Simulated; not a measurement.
# In20Nb8, PBE: a self-consistent calculation at fixed positions

Program: an electronic-structure code (development build), plane waves with its own PAW datasets. The cell is a slab in vacuum. It was generated, and needn't be a real material.

## Input

Lengths are in Å, energies in eV and positions fractional. Keys for the starting density, mixing and convergence are left out.

```yaml
crystal:
  lattice:
    - [3.149341, 0.0, 0.0]
    - [0.376695, 9.863241, 0.0]
    - [0.0, 0.0, 36.76984987]
  atoms:
    - { symbol: In, position: [0.023658, 0.980124, 0.35810563] }
    - { symbol: In, position: [0.024492, 0.915393, 0.6290099] }
    - { symbol: In, position: [0.045068, 0.466847, 0.49231355] }
    - { symbol: In, position: [0.029393, 0.377234, 0.76883235] }
    - { symbol: Nb, position: [0.539649, 0.141377, 0.40770747] }
    - { symbol: Nb, position: [0.583324, 0.076023, 0.6799501] }
    - { symbol: Nb, position: [0.513742, 0.322073, 0.27033172] }
    - { symbol: Nb, position: [0.542722, 0.264645, 0.54356902] }
    - { symbol: Nb, position: [0.455177, 0.81118, 0.30645052] }
    - { symbol: Nb, position: [0.577066, 0.746436, 0.58284143] }
    - { symbol: Nb, position: [0.47662, 0.624809, 0.44470104] }
    - { symbol: Nb, position: [0.577352, 0.581159, 0.71424297] }
    - { symbol: In, position: [0.949793, 0.054779, 0.27468072] }
    - { symbol: In, position: [0.051009, 0.982403, 0.55180875] }
    - { symbol: In, position: [0.017696, 0.806993, 0.23116766] }
    - { symbol: In, position: [0.026977, 0.726625, 0.50676461] }
    - { symbol: In, position: [0.034311, 0.905838, 0.43819397] }
    - { symbol: In, position: [0.070132, 0.835782, 0.71150142] }
    - { symbol: In, position: [0.002016, 0.149914, 0.4747648] }
    - { symbol: In, position: [0.074036, 0.100682, 0.75264328] }
    - { symbol: In, position: [0.001396, 0.536442, 0.2980598] }
    - { symbol: In, position: [0.035491, 0.485161, 0.57180331] }
    - { symbol: In, position: [0.999004, 0.267567, 0.339064] }
    - { symbol: In, position: [0.053346, 0.219807, 0.614621] }
    - { symbol: In, position: [0.048747, 0.397693, 0.41684774] }
    - { symbol: In, position: [0.053478, 0.333612, 0.68482573] }
    - { symbol: In, position: [0.975461, 0.688298, 0.37662772] }
    - { symbol: In, position: [0.073408, 0.625601, 0.64556398] }
kpoints:
  mp_grid: { grid: [6, 2, 1], shift: [0.5, 0.0, 0.0] }
magnetization:
  spin_polarized: false
scf:
  occupations: { method: fermi_dirac }
  lower_state_search: "off"
hamiltonian:
  pseudopotentials: { kind: paw }
  xc: pbe
efield:
  axis: 3
  dipole_correction: true
basis:
  ecutwfc: 420
```

## Result

- Free energy: -148368.2980 eV per cell, -5298.8678 eV per atom (its zero depends on the PAW datasets)
- Energy extrapolated to zero smearing: -148368.0036 eV per cell
- Valence electrons: 364
- k-points at the start of the run: 6
- Spin: not polarised

Electrons near each atom are the smooth valence density's integral over a sphere (radii in Å: In 1.40, Nb 1.40). The spheres may overlap, only waves up to 11 Å⁻¹ are summed, and the values aren't ionic charges.

| Atom | Electrons |
|---|---|
| In 1 | 11.67 |
| In 2 | 11.71 |
| In 3 | 11.72 |
| In 4 | 11.40 |
| Nb 5 | 11.28 |
| Nb 6 | 11.22 |
| Nb 7 | 11.13 |
| Nb 8 | 11.16 |
| Nb 9 | 11.13 |
| Nb 10 | 11.24 |
| Nb 11 | 11.33 |
| Nb 12 | 11.10 |
| In 13 | 11.52 |
| In 14 | 11.49 |
| In 15 | 11.36 |
| In 16 | 11.61 |
| In 17 | 11.56 |
| In 18 | 11.54 |
| In 19 | 11.56 |
| In 20 | 11.45 |
| In 21 | 11.55 |
| In 22 | 11.61 |
| In 23 | 11.50 |
| In 24 | 11.52 |
| In 25 | 11.60 |
| In 26 | 11.56 |
| In 27 | 11.48 |
| In 28 | 11.55 |

Long-wave Fourier components of the smooth valence density, as its integral over the cell times exp(-iG·r), in electrons:

| h k l | d, Å | Re | Im |
|---|---|---|---|
| 0 0 1 | 36.770 | -208 | 4.41 |
| 0 0 2 | 18.385 | -28.8 | 0.01 |
| 0 0 3 | 12.257 | 58.3 | -3.93 |
| 0 1 0 | 9.863 | 6.45 | -2.86 |
| 0 1 1 | 9.527 | 11.2 | -9.56 |
| 0 1 -1 | 9.527 | -11.2 | 5.72 |
| 0 0 4 | 9.193 | 28.2 | 2.48 |
| 0 1 2 | 8.691 | -1.37 | 4.96 |
| 0 1 -2 | 8.691 | -19.9 | 6.07 |
| 0 1 3 | 7.684 | -0.12 | 6.55 |
| 0 1 -3 | 7.684 | 27.3 | -2.57 |
| 0 0 5 | 7.354 | -26.0 | -4.83 |
| 0 1 4 | 6.725 | -22.4 | -4.30 |
| 0 1 -4 | 6.725 | -0.23 | -11.2 |

This state isn't known to be the ground state.
